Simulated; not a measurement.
# Ba3Zn2P4, HSE06: a self-consistent calculation at fixed positions

Program: an electronic-structure code (development build), plane waves with its own PAW datasets. The cell is a known structure type with other elements put in, then strained and with its atoms displaced. It was generated, and needn't be a real material.

## Input

Lengths are in Å, energies in eV and positions fractional. Keys for the starting density, mixing and convergence are left out.

```yaml
crystal:
  lattice:
    - [0.002225, 4.513244, 0.00546]
    - [8.480711, -2.252438, -0.000644]
    - [2.846521, -0.006661, -6.661584]
  atoms:
    - { symbol: Ba, position: [0.148725, 0.266113, 0.399677] }
    - { symbol: Ba, position: [0.815356, 0.730549, 0.542601] }
    - { symbol: Ba, position: [0.016133, 0.016311, 0.985571] }
    - { symbol: Zn, position: [0.302851, 0.621842, 0.969587] }
    - { symbol: Zn, position: [0.674312, 0.400584, 0.050223] }
    - { symbol: P, position: [0.1784, 0.437456, 0.81567] }
    - { symbol: P, position: [0.789295, 0.609823, 0.159777] }
    - { symbol: P, position: [0.45438, 0.000902, 0.6564] }
    - { symbol: P, position: [0.503701, 0.006036, 0.337269] }
kpoints:
  mp_grid: { grid: [3, 1, 2], shift: [0, 0, 0] }
magnetization:
  spin_polarized: false
scf:
  occupations: { method: fermi_dirac }
hamiltonian:
  pseudopotentials: { kind: paw }
  xc: hse06
basis:
  ecutwfc: 420
```

## Result

The hybrid ran on the mesh above. Its free energy and density were then corrected to a 4×3×3 mesh, by adding the change that a PBE run showed between the two meshes.

- Free energy: -27532.5500 eV per cell, -3059.1722 eV per atom (its zero depends on the PAW datasets)
- Valence electrons: 74
- k-points at the start of the run: 4
- Spin: not polarised

Electrons near each atom are the smooth valence density's integral over a sphere (radii in Å: Ba 1.40, Zn 1.40, P 1.39). The spheres may overlap, only waves up to 11 Å⁻¹ are summed, and the values aren't ionic charges.

| Atom | Electrons |
|---|---|
| Ba 1 | 7.38 |
| Ba 2 | 7.36 |
| Ba 3 | 7.34 |
| Zn 4 | 11.24 |
| Zn 5 | 11.25 |
| P 6 | 4.45 |
| P 7 | 4.56 |
| P 8 | 4.48 |
| P 9 | 4.50 |

Long-wave Fourier components of the smooth valence density, as its integral over the cell times exp(-iG·r), in electrons:

| h k l | d, Å | Re | Im |
|---|---|---|---|
| 0 1 0 | 7.800 | -9.56 | 1.27 |
| 0 0 1 | 6.662 | 14.6 | -2.88 |
| 0 1 1 | 6.475 | -21.1 | 1.53 |
| 1 0 0 | 4.338 | -0.47 | -1.07 |
| 1 -1 0 | 4.333 | 4.14 | -0.56 |
| 0 1 -1 | 4.300 | -8.85 | -0.63 |
| 0 2 1 | 4.151 | 16.8 | 0.74 |
| 0 2 0 | 3.900 | 6.61 | -2.74 |
| 1 -1 -1 | 3.833 | 2.16 | 1.46 |
| 1 0 1 | 3.827 | 3.43 | -0.92 |
| 0 1 2 | 3.620 | -4.86 | 6.20 |
| 1 0 -1 | 3.470 | -8.67 | -2.16 |
| 1 -1 1 | 3.461 | -9.36 | -2.12 |
| 1 1 0 | 3.412 | 4.43 | -2.10 |

This state isn't known to be the ground state.
